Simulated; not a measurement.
# O4Bi2KNa, PBE: a self-consistent calculation at fixed positions

Program: an electronic-structure code (development build), plane waves with its own PAW datasets. The cell is a crystal's, with a point defect. It was generated, and needn't be a real material.

## Input

Lengths are in Å, energies in eV and positions fractional. Keys for the starting density, mixing and convergence are left out.

```yaml
crystal:
  lattice:
    - [3.762349, 3.814614, 0.001121]
    - [3.764085, -3.816334, 0.015666]
    - [3.275562, 0.008269, -4.737065]
  atoms:
    - { symbol: O, position: [0.533858, 0.884318, 0.730197] }
    - { symbol: O, position: [0.096877, 0.474166, 0.781326] }
    - { symbol: O, position: [0.465858, 0.095512, 0.254112] }
    - { symbol: O, position: [0.924196, 0.537376, 0.224584] }
    - { symbol: Bi, position: [0.135763, 0.855893, 0.771013] }
    - { symbol: Bi, position: [0.862909, 0.159443, 0.242255] }
    - { symbol: K, position: [0.637347, 0.378674, 0.73906] }
    - { symbol: Na, position: [0.381762, 0.603799, 0.251828] }
kpoints:
  mp_grid: { grid: [4, 4, 4], shift: [0.0, 0.5, 0.0] }
magnetization:
  spin_polarized: false
scf:
  occupations: { method: fermi_dirac, width: 0.0835 }
  lower_state_search: "off"
hamiltonian:
  pseudopotentials: { kind: paw }
  xc: pbe
basis:
  ecutwfc: 420
```

## Result

- Free energy: -30086.7466 eV per cell, -3760.8433 eV per atom (its zero depends on the PAW datasets)
- Energy extrapolated to zero smearing: -30086.7466 eV per cell
- Valence electrons: 72
- k-points at the start of the run: 32
- Spin: not polarised

Electrons near each atom are the smooth valence density's integral over a sphere (radii in Å: O 0.95, Bi 1.40, K 1.40, Na 1.40). The spheres may overlap, only waves up to 11 Å⁻¹ are summed, and the values aren't ionic charges.

| Atom | Electrons |
|---|---|
| O 1 | 5.65 |
| O 2 | 5.69 |
| O 3 | 5.60 |
| O 4 | 5.71 |
| Bi 5 | 12.99 |
| Bi 6 | 12.97 |
| K 7 | 7.98 |
| Na 8 | 8.24 |

Long-wave Fourier components of the smooth valence density, as its integral over the cell times exp(-iG·r), in electrons:

| h k l | d, Å | Re | Im |
|---|---|---|---|
| 0 1 0 | 4.818 | -0.27 | 0.22 |
| 1 0 0 | 4.806 | 3.06 | -0.54 |
| 0 0 1 | 4.744 | 2.55 | -0.96 |
| 1 0 1 | 4.519 | 13.2 | -0.40 |
| 0 1 1 | 4.510 | -13.6 | 2.03 |
| 1 -1 0 | 3.816 | -17.6 | 1.47 |
| 1 1 1 | 3.743 | 0.73 | 0.09 |
| 1 1 0 | 3.100 | 10.9 | -0.26 |
| 1 -1 1 | 2.979 | 12.7 | -0.55 |
| 1 -1 -1 | 2.968 | -14.7 | -0.62 |
| 0 1 -1 | 2.819 | 7.38 | -1.49 |
| 1 0 -1 | 2.812 | -2.52 | -2.29 |
| 1 1 2 | 2.800 | -12.1 | 1.46 |
| 0 2 1 | 2.672 | -33.8 | -1.06 |

This state isn't known to be the ground state.
